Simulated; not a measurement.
# TiRb2Cl6, PBEsol: a self-consistent calculation at fixed positions

Program: an electronic-structure code (development build), plane waves with its own PAW datasets. The cell is a slab in vacuum. It was generated, and needn't be a real material.

## Input

Lengths are in Å, energies in eV and positions fractional. Keys for the starting density, mixing and convergence are left out.

```yaml
crystal:
  lattice:
    - [7.202635, 0.0, 0.0]
    - [3.622796, 6.258626, 0.0]
    - [0.0, 0.0, 21.70284489]
  atoms:
    - { symbol: Ti, position: [0.276702, 0.319899, 0.60834628] }
    - { symbol: Rb, position: [0.295809, 0.307242, 0.39905382] }
    - { symbol: Rb, position: [0.957615, 0.975159, 0.53764009] }
    - { symbol: Cl, position: [0.781825, 0.293867, 0.39997612] }
    - { symbol: Cl, position: [0.267108, 0.821819, 0.39165372] }
    - { symbol: Cl, position: [0.469388, 0.991426, 0.54259767] }
    - { symbol: Cl, position: [0.96657, 0.498759, 0.54390607] }
    - { symbol: Cl, position: [0.433279, 0.480995, 0.54010845] }
    - { symbol: Cl, position: [0.795018, 0.818241, 0.39831581] }
kpoints:
  mp_grid: { grid: [3, 3, 1], shift: [0.5, 0.0, 0.0] }
magnetization:
  spin_polarized: false
scf:
  occupations: { method: fermi_dirac, width: 0.01 }
  lower_state_search: "off"
hamiltonian:
  pseudopotentials: { kind: paw }
  xc: pbesol
efield:
  axis: 3
  dipole_correction: true
  amplitude: 0.022
basis:
  ecutwfc: 420
```

## Result

- Free energy: -15279.1706 eV per cell, -1697.6856 eV per atom (its zero depends on the PAW datasets)
- Energy extrapolated to zero smearing: -15279.1598 eV per cell
- Valence electrons: 72
- k-points at the start of the run: 5
- Spin: not polarised

Electrons near each atom are the smooth valence density's integral over a sphere (radii in Å: Ti 1.40, Rb 1.40, Cl 1.28). The spheres may overlap, only waves up to 11 Å⁻¹ are summed, and the values aren't ionic charges.

| Atom | Electrons |
|---|---|
| Ti 1 | 10.58 |
| Rb 2 | 7.42 |
| Rb 3 | 7.42 |
| Cl 4 | 5.98 |
| Cl 5 | 5.98 |
| Cl 6 | 6.10 |
| Cl 7 | 6.13 |
| Cl 8 | 6.11 |
| Cl 9 | 5.98 |

Long-wave Fourier components of the smooth valence density, as its integral over the cell times exp(-iG·r), in electrons:

| h k l | d, Å | Re | Im |
|---|---|---|---|
| 0 0 1 | 21.703 | -61.5 | -3.08 |
| 0 0 2 | 10.851 | 35.0 | 2.51 |
| 0 0 3 | 7.234 | -4.87 | 3.11 |
| 0 1 0 | 6.259 | -2.33 | -9.97 |
| 1 1 0 | 6.252 | -8.13 | 11.3 |
| 1 0 0 | 6.234 | -0.23 | -11.5 |
| 0 1 1 | 6.014 | 6.60 | 4.40 |
| 0 1 -1 | 6.014 | -3.35 | 11.2 |
| 1 1 1 | 6.008 | 3.20 | -15.4 |
| 1 1 -1 | 6.008 | 9.43 | -3.48 |
| 1 0 1 | 5.991 | 5.49 | 7.86 |
| 1 0 -1 | 5.991 | -5.68 | 9.84 |
| 0 0 4 | 5.426 | -16.8 | -11.9 |
| 0 1 2 | 5.421 | -7.01 | 2.58 |

This state isn't known to be the ground state.
